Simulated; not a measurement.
# I2Ba2H2, r2SCAN0: a self-consistent calculation at fixed positions

Program: an electronic-structure code (development build), plane waves with its own PAW datasets. The cell matches entry 1534963 of the Crystallography Open Database, at 1.032 times its volume per atom.

## Input

Lengths are in Å, energies in eV and positions fractional. Keys for the starting density, mixing and convergence are left out.

```yaml
crystal:
  lattice:
    - [4.766068, 0.0, 0.0]
    - [0.0, 4.766068, 0.0]
    - [0.0, 0.0, 7.8343]
  atoms:
    - { symbol: I, position: [0.25, 0.25, 0.6578] }
    - { symbol: I, position: [0.75, 0.75, 0.3422] }
    - { symbol: Ba, position: [0.25, 0.25, 0.1767] }
    - { symbol: Ba, position: [0.75, 0.75, 0.8233] }
    - { symbol: H, position: [0.75, 0.25, 0.0] }
    - { symbol: H, position: [0.25, 0.75, 0.0] }
kpoints:
  mp_grid: { grid: [2, 2, 1], shift: [0, 0, 0] }
magnetization:
  spin_polarized: false
scf:
  occupations: { method: fermi_dirac, width: 0.1367 }
hamiltonian:
  pseudopotentials: { kind: paw }
  xc: r2scan0
total_charge: -1
basis:
  ecutwfc: 500
```

## Result

The hybrid ran on the mesh above. Its free energy and density were then corrected to a 4×4×3 mesh, by adding the change that an r2SCAN run showed between the two meshes.

- Free energy: -27016.7240 eV per cell, -4502.7873 eV per atom (its zero depends on the PAW datasets)
- Valence electrons: 57
- k-points at the start of the run: 3
- Spin: not polarised

Electrons near each atom are the smooth valence density's integral over a sphere (radii in Å: I 1.40, Ba 1.40, H 0.66). The spheres may overlap, only waves up to 11 Å⁻¹ are summed, and the values aren't ionic charges.

| Atom | Electrons |
|---|---|
| I 1 | 15.20 |
| I 2 | 15.20 |
| Ba 3 | 7.38 |
| Ba 4 | 7.38 |
| H 5 | 0.63 |
| H 6 | 0.63 |

Long-wave Fourier components of the smooth valence density, as its integral over the cell times exp(-iG·r), in electrons:

| h k l | d, Å | Re | Im |
|---|---|---|---|
| 0 0 1 | 7.834 | -7.69 | 0.00 |
| 0 1 1 | 4.072 | 11.7 | 0.00 |
| 0 1 -1 | 4.072 | -11.7 | 0.00 |
| 1 0 1 | 4.072 | 11.7 | 0.00 |
| 1 0 -1 | 4.072 | -11.7 | 0.00 |
| 0 0 2 | 3.917 | -14.1 | 0.00 |
| 1 1 0 | 3.370 | -28.6 | 0.00 |
| 1 -1 0 | 3.370 | 28.6 | 0.00 |
| 1 1 1 | 3.096 | 9.90 | 0.00 |
| 1 1 -1 | 3.096 | 9.90 | 0.00 |
| 1 -1 1 | 3.096 | -9.90 | 0.00 |
| 1 -1 -1 | 3.096 | -9.90 | 0.00 |
| 0 1 2 | 3.026 | -24.2 | 0.00 |
| 0 1 -2 | 3.026 | 24.2 | 0.00 |

This state isn't known to be the ground state.
